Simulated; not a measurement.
# Se4ZnAl2, r2SCAN: a self-consistent calculation at fixed positions

Program: an electronic-structure code (development build), plane waves with its own PAW datasets. The cell is a known structure type with other elements put in, at an estimated volume. It was generated, and needn't be a real material.

## Input

Lengths are in Å, energies in eV and positions fractional. Keys for the starting density, mixing and convergence are left out.

```yaml
crystal:
  lattice:
    - [0.0, 5.640248, 0.0]
    - [5.640248, 0.0, 0.0]
    - [2.820124, 2.820124, -5.230712]
  atoms:
    - { symbol: Se, position: [0.37, 0.38, 0.74] }
    - { symbol: Se, position: [0.62, 0.11, 0.26] }
    - { symbol: Se, position: [0.89, 0.88, 0.74] }
    - { symbol: Se, position: [0.12, 0.63, 0.26] }
    - { symbol: Zn, position: [0.5, 0.5, 0.0] }
    - { symbol: Al, position: [0.75, 0.25, 0.5] }
    - { symbol: Al, position: [0.0, 0.0, 0.0] }
kpoints:
  mp_grid: { grid: [4, 4, 4], shift: [0.0, 0.0, 0.5] }
magnetization:
  spin_polarized: false
scf:
  occupations: { method: cold, width: 0.0282 }
  lower_state_search: "off"
hamiltonian:
  pseudopotentials: { kind: paw }
  xc: r2scan
basis:
  ecutwfc: 500
```

## Result

- Free energy: -26325.8855 eV per cell, -3760.8408 eV per atom (its zero depends on the PAW datasets)
- Energy extrapolated to zero smearing: -26325.8855 eV per cell
- Valence electrons: 82
- k-points at the start of the run: 12
- Spin: not polarised

Electrons near each atom are the smooth valence density's integral over a sphere (radii in Å: Se 1.40, Zn 1.40, Al 1.40). The spheres may overlap, only waves up to 11 Å⁻¹ are summed, and the values aren't ionic charges.

| Atom | Electrons |
|---|---|
| Se 1 | 15.21 |
| Se 2 | 15.21 |
| Se 3 | 15.21 |
| Se 4 | 15.21 |
| Zn 5 | 11.32 |
| Al 6 | 2.25 |
| Al 7 | 2.26 |

Long-wave Fourier components of the smooth valence density, as its integral over the cell times exp(-iG·r), in electrons:

| h k l | d, Å | Re | Im |
|---|---|---|---|
| 0 0 1 | 5.231 | 6.87 | 0.00 |
| 0 1 0 | 4.965 | -7.54 | -0.22 |
| 0 1 1 | 4.965 | -7.54 | 0.22 |
| 1 0 0 | 4.965 | -7.54 | 0.22 |
| 1 0 1 | 4.965 | -7.54 | -0.22 |
| 1 1 1 | 3.988 | 9.41 | 0.00 |
| 1 -1 0 | 3.988 | 9.41 | 0.00 |
| 1 1 0 | 3.171 | 9.78 | 45.2 |
| 1 1 2 | 3.171 | 9.78 | -45.2 |
| 1 -1 1 | 3.171 | 9.78 | 45.2 |
| 1 -1 -1 | 3.171 | 9.78 | -45.2 |
| 0 1 2 | 2.966 | -9.03 | -1.14 |
| 0 1 -1 | 2.966 | -9.03 | 1.14 |
| 1 0 2 | 2.966 | -9.03 | 1.14 |

This state isn't known to be the ground state.
